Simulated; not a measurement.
# C3O2SiSF3H7, LDA: a self-consistent calculation at fixed positions

Program: an electronic-structure code (development build), plane waves with its own PAW datasets. The system is an isolated atom, molecule or cluster in a periodic box.

## Input

Lengths are in Å, energies in eV and positions fractional. Keys for the starting density, mixing and convergence are left out.

```yaml
crystal:
  lattice:
    - [11.074175, 0.0, 0.0]
    - [0.0, 14.15026, 0.0]
    - [0.0, 0.0, 14.569157]
  atoms:
    - { symbol: C, position: [0.461267594, 0.5207426, 0.358419117] }
    - { symbol: C, position: [0.533305109, 0.506900221, 0.445818305] }
    - { symbol: O, position: [0.624753857, 0.434598637, 0.435531341] }
    - { symbol: C, position: [0.446092711, 0.483673532, 0.523611386] }
    - { symbol: O, position: [0.395775687, 0.570212348, 0.558158493] }
    - { symbol: Si, position: [0.496471034, 0.618273659, 0.644793678] }
    - { symbol: S, position: [0.558338349, 0.327767735, 0.412247399] }
    - { symbol: F, position: [0.532112376, 0.518652697, 0.285228675] }
    - { symbol: F, position: [0.407335439, 0.605918743, 0.359570208] }
    - { symbol: H, position: [0.391519555, 0.469173303, 0.350230602] }
    - { symbol: H, position: [0.576708455, 0.571419865, 0.458718584] }
    - { symbol: H, position: [0.375246143, 0.439204987, 0.49955118] }
    - { symbol: H, position: [0.491918391, 0.446360288, 0.576233032] }
    - { symbol: H, position: [0.448929343, 0.706327565, 0.670355236] }
    - { symbol: H, position: [0.611848457, 0.634027678, 0.599170759] }
    - { symbol: H, position: [0.506270695, 0.556881167, 0.714771325] }
    - { symbol: F, position: [0.543601067, 0.293672435, 0.517273818] }
kpoints:
  mp_grid: { grid: [1, 1, 1], shift: [0.0, 0.0, 0.0] }
magnetization:
  spin_polarized: false
scf:
  occupations: { method: gaussian, width: 0.0818 }
  lower_state_search: "off"
hamiltonian:
  pseudopotentials: { kind: paw }
  xc: lda
basis:
  ecutwfc: 420
```

## Result

- Free energy: -5802.5973 eV per cell, -341.3293 eV per atom (its zero depends on the PAW datasets)
- Energy extrapolated to zero smearing: -5802.5973 eV per cell
- Valence electrons: 62
- k-points at the start of the run: 1
- Spin: not polarised

Electrons near each atom are the smooth valence density's integral over a sphere (radii in Å: C 1.06, O 0.95, Si 1.40, S 1.32, F 0.96, H 0.66). The spheres may overlap, only waves up to 11 Å⁻¹ are summed, and the values aren't ionic charges.

| Atom | Electrons |
|---|---|
| C 1 | 5.49 |
| C 2 | 4.85 |
| O 3 | 5.78 |
| C 4 | 4.83 |
| O 5 | 5.80 |
| Si 6 | 4.45 |
| S 7 | 6.12 |
| F 8 | 6.87 |
| F 9 | 6.84 |
| H 10 | 0.91 |
| H 11 | 0.92 |
| H 12 | 0.90 |
| H 13 | 0.91 |
| H 14 | 0.75 |
| H 15 | 0.73 |
| H 16 | 0.80 |
| F 17 | 6.74 |

Long-wave Fourier components of the smooth valence density, as its integral over the cell times exp(-iG·r), in electrons:

| h k l | d, Å | Re | Im |
|---|---|---|---|
| 0 0 1 | 14.569 | -45.8 | -13.6 |
| 0 1 0 | 14.150 | -47.5 | -2.06 |
| 1 0 0 | 11.074 | -53.5 | 0.01 |
| 0 1 1 | 10.151 | 31.6 | 18.1 |
| 0 1 -1 | 10.151 | 36.3 | -7.53 |
| 1 0 1 | 8.816 | 40.6 | 11.4 |
| 1 0 -1 | 8.816 | 37.5 | -12.2 |
| 1 1 0 | 8.721 | 49.0 | 3.62 |
| 1 -1 0 | 8.721 | 32.6 | -0.57 |
| 1 1 1 | 7.483 | -34.8 | -19.9 |
| 1 1 -1 | 7.483 | -35.8 | 7.38 |
| 1 -1 1 | 7.483 | -25.1 | -5.21 |
| 1 -1 -1 | 7.483 | -18.6 | 12.7 |
| 0 0 2 | 7.285 | 15.4 | 12.9 |

This state isn't known to be the ground state.
